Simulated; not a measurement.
# Cl6B2Au4Y2, PBE: a self-consistent calculation at fixed positions

Program: an electronic-structure code (development build), plane waves with its own PAW datasets. The cell is a stack of two films. It was generated, and needn't be a real material.

## Input

Lengths are in Å, energies in eV and positions fractional. Keys for the starting density, mixing and convergence are left out.

```yaml
crystal:
  lattice:
    - [5.839916, -0.104252, -0.112072]
    - [3.010241, -5.491041, -0.113278]
    - [-0.2229, 0.131461, 11.586034]
  atoms:
    - { symbol: Cl, position: [0.247492, 0.136533, 0.15334] }
    - { symbol: Cl, position: [0.290472, 0.76131, 0.464162] }
    - { symbol: Cl, position: [0.968744, 0.714241, 0.155693] }
    - { symbol: Cl, position: [0.595033, 0.043613, 0.463754] }
    - { symbol: Cl, position: [0.542759, 0.423266, 0.156434] }
    - { symbol: Cl, position: [0.875172, 0.473879, 0.464596] }
    - { symbol: B, position: [0.252977, 0.423226, 0.152806] }
    - { symbol: B, position: [0.588586, 0.75807, 0.465127] }
    - { symbol: Au, position: [0.310406, 0.16334, 0.912799] }
    - { symbol: Au, position: [0.317607, 0.654595, 0.915431] }
    - { symbol: Au, position: [0.144481, 0.990963, 0.738383] }
    - { symbol: Au, position: [0.814355, 0.155163, 0.915683] }
    - { symbol: "Y", position: [0.484423, 0.322832, 0.692084] }
    - { symbol: "Y", position: [0.820721, 0.652795, 0.78326] }
kpoints:
  mp_grid: { grid: [4, 4, 2], shift: [0.0, 0.0, 0.0] }
magnetization:
  spin_polarized: false
scf:
  occupations: { method: fermi_dirac, width: 0.0344 }
  lower_state_search: "off"
hamiltonian:
  pseudopotentials: { kind: paw }
  xc: pbe
basis:
  ecutwfc: 420
```

## Result

- Free energy: -67089.2819 eV per cell, -4792.0916 eV per atom (its zero depends on the PAW datasets)
- Energy extrapolated to zero smearing: -67089.2744 eV per cell
- Valence electrons: 146
- k-points at the start of the run: 20
- Spin: not polarised

Electrons near each atom are the smooth valence density's integral over a sphere (radii in Å: Cl 1.28, B 1.15, Au 1.40, Y 1.40). The spheres may overlap, only waves up to 11 Å⁻¹ are summed, and the values aren't ionic charges.

| Atom | Electrons |
|---|---|
| Cl 1 | 6.30 |
| Cl 2 | 6.36 |
| Cl 3 | 6.34 |
| Cl 4 | 6.32 |
| Cl 5 | 6.41 |
| Cl 6 | 6.35 |
| B 7 | 3.50 |
| B 8 | 3.47 |
| Au 9 | 17.79 |
| Au 10 | 17.75 |
| Au 11 | 17.82 |
| Au 12 | 17.77 |
| Y 13 | 8.72 |
| Y 14 | 8.63 |

Long-wave Fourier components of the smooth valence density, as its integral over the cell times exp(-iG·r), in electrons:

| h k l | d, Å | Re | Im |
|---|---|---|---|
| 0 0 1 | 11.578 | 35.1 | 42.2 |
| 0 0 2 | 5.789 | 3.38 | 29.3 |
| 0 1 0 | 5.436 | 12.2 | -10.7 |
| 1 1 0 | 5.215 | 16.6 | -2.01 |
| 1 0 0 | 5.070 | -4.53 | -23.2 |
| 0 1 -1 | 4.960 | -2.52 | -30.0 |
| 0 1 1 | 4.881 | 8.94 | 1.66 |
| 1 1 -1 | 4.835 | 4.00 | -8.22 |
| 1 0 -1 | 4.684 | -9.24 | -18.0 |
| 1 1 1 | 4.678 | 18.7 | 21.6 |
| 1 0 1 | 4.605 | 11.3 | -11.5 |
| 0 1 -2 | 4.005 | -4.28 | -10.5 |
| 1 1 -2 | 3.962 | -4.72 | -2.92 |
| 0 1 2 | 3.922 | -2.12 | 5.93 |

This state isn't known to be the ground state.
